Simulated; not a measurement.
# Be2Li2P, a composed functional: a self-consistent calculation at fixed positions

Program: an electronic-structure code (development build), plane waves with its own PAW datasets. The cell is a crystal's, with a point defect. It was generated, and needn't be a real material.

## Input

Lengths are in Å, energies in eV and positions fractional. Keys for the starting density, mixing and convergence are left out.

```yaml
crystal:
  lattice:
    - [3.968395, 0.026888, -0.01173]
    - [-1.960912, 3.353328, 0.00674]
    - [-0.019029, 0.00164, 6.29217]
  atoms:
    - { symbol: Be, position: [0.394849, 0.711759, 0.984478] }
    - { symbol: Be, position: [0.619366, 0.268276, 0.490121] }
    - { symbol: Li, position: [0.993458, 0.012564, 0.168259] }
    - { symbol: Li, position: [0.939804, 0.944536, 0.612484] }
    - { symbol: P, position: [0.333279, 0.663256, 0.44793] }
kpoints:
  mp_grid: { grid: [5, 5, 3], shift: [0.0, 0.0, 0.5] }
magnetization:
  spin_polarized: false
scf:
  occupations: { method: fermi_dirac, width: 0.0585 }
  lower_state_search: "off"
hamiltonian:
  pseudopotentials: { kind: paw }
  xc: { exchange: slater, correlation: pbe }
basis:
  ecutwfc: 420
```

## Result

- Free energy: -1276.8549 eV per cell, -255.3710 eV per atom (its zero depends on the PAW datasets)
- Energy extrapolated to zero smearing: -1276.8410 eV per cell
- Valence electrons: 15
- k-points at the start of the run: 38
- Spin: not polarised

Electrons near each atom are the smooth valence density's integral over a sphere (radii in Å: Be 1.31, Li 1.40, P 1.39). The spheres may overlap, only waves up to 11 Å⁻¹ are summed, and the values aren't ionic charges.

| Atom | Electrons |
|---|---|
| Be 1 | 1.14 |
| Be 2 | 1.87 |
| Li 3 | 2.68 |
| Li 4 | 3.02 |
| P 5 | 4.51 |

Long-wave Fourier components of the smooth valence density, as its integral over the cell times exp(-iG·r), in electrons:

| h k l | d, Å | Re | Im |
|---|---|---|---|
| 0 0 1 | 6.292 | -4.42 | -1.74 |
| 1 0 0 | 3.439 | 1.63 | -0.96 |
| 1 -1 0 | 3.398 | 2.17 | 2.22 |
| 0 1 0 | 3.366 | 2.46 | 2.27 |
| 0 0 2 | 3.146 | 1.93 | -2.16 |
| 1 0 -1 | 3.024 | 1.37 | 0.63 |
| 1 0 1 | 3.012 | -0.35 | 0.25 |
| 1 -1 -1 | 2.997 | -0.18 | -0.57 |
| 1 -1 1 | 2.983 | 1.03 | -0.78 |
| 0 1 1 | 2.969 | 0.22 | -1.34 |
| 0 1 -1 | 2.968 | 0.41 | -0.97 |
| 1 0 -2 | 2.327 | -2.13 | 2.72 |
| 1 0 2 | 2.316 | -0.10 | -3.39 |
| 1 -1 -2 | 2.315 | -0.83 | 3.53 |

This state isn't known to be the ground state.
